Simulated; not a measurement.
# Bi2YIO4ErS2Tl, PBE: a self-consistent calculation at fixed positions

Program: an electronic-structure code (development build), plane waves with its own PAW datasets. The cell is a stack of two films. It was generated, and needn't be a real material.

## Input

Lengths are in Å, energies in eV and positions fractional. Keys for the starting density, mixing and convergence are left out.

```yaml
crystal:
  lattice:
    - [3.920583, 0.02403, -0.013663]
    - [-0.058359, -9.661146, -0.019197]
    - [-0.025176, 0.014567, 7.310657]
  atoms:
    - { symbol: Bi, position: [0.258674, 0.3818, 0.492738] }
    - { symbol: Bi, position: [0.330759, 0.787737, 0.234208] }
    - { symbol: "Y", position: [0.759604, 0.085787, 0.378714] }
    - { symbol: I, position: [0.801017, 0.508803, 0.122839] }
    - { symbol: O, position: [0.816111, 0.128039, 0.018418] }
    - { symbol: O, position: [0.276554, 0.210887, 0.279889] }
    - { symbol: O, position: [0.751868, 0.881715, 0.19261] }
    - { symbol: O, position: [0.292199, 0.951951, 0.441547] }
    - { symbol: Er, position: [0.180413, 0.905297, 0.800506] }
    - { symbol: S, position: [0.692801, 0.113604, 0.80065] }
    - { symbol: S, position: [0.710742, 0.698232, 0.763078] }
    - { symbol: Tl, position: [0.217074, 0.400504, 0.794442] }
kpoints:
  mp_grid: { grid: [5, 2, 3], shift: [0.5, 0.0, 0.0] }
magnetization:
  spin_polarized: false
scf:
  occupations: { method: fermi_dirac }
  lower_state_search: "off"
hamiltonian:
  pseudopotentials: { kind: paw }
  xc: pbe
basis:
  ecutwfc: 420
```

## Result

- Free energy: -63757.8000 eV per cell, -5313.1500 eV per atom (its zero depends on the PAW datasets)
- Energy extrapolated to zero smearing: -63757.4731 eV per cell
- Valence electrons: 129
- k-points at the start of the run: 16
- Spin: not polarised

Electrons near each atom are the smooth valence density's integral over a sphere (radii in Å: Bi 1.40, Y 1.40, I 1.40, O 0.95, Er 1.40, S 1.32, Tl 1.40). The spheres may overlap, only waves up to 11 Å⁻¹ are summed, and the values aren't ionic charges.

| Atom | Electrons |
|---|---|
| Bi 1 | 13.11 |
| Bi 2 | 12.98 |
| Y 3 | 8.76 |
| I 4 | 15.07 |
| O 5 | 5.62 |
| O 6 | 5.53 |
| O 7 | 5.73 |
| O 8 | 5.64 |
| Er 9 | 19.91 |
| S 10 | 5.74 |
| S 11 | 5.18 |
| Tl 12 | 11.57 |

Long-wave Fourier components of the smooth valence density, as its integral over the cell times exp(-iG·r), in electrons:

| h k l | d, Å | Re | Im |
|---|---|---|---|
| 0 1 0 | 9.661 | 10.8 | 1.93 |
| 0 0 1 | 7.311 | 5.22 | -4.29 |
| 0 1 -1 | 5.841 | -4.07 | 7.28 |
| 0 1 1 | 5.818 | -1.59 | 14.6 |
| 0 2 0 | 4.830 | 14.9 | 27.7 |
| 0 2 -1 | 4.037 | 18.5 | -12.7 |
| 0 2 1 | 4.023 | -10.3 | 0.53 |
| 1 0 0 | 3.920 | 5.52 | -17.0 |
| 0 0 2 | 3.655 | -25.5 | 10.7 |
| 1 -1 0 | 3.648 | -3.38 | -1.88 |
| 1 1 0 | 3.617 | 2.57 | -6.21 |
| 1 0 -1 | 3.465 | -9.32 | 9.00 |
| 1 0 1 | 3.445 | 24.8 | 26.0 |
| 0 1 -2 | 3.423 | -17.7 | -41.0 |

This state isn't known to be the ground state.
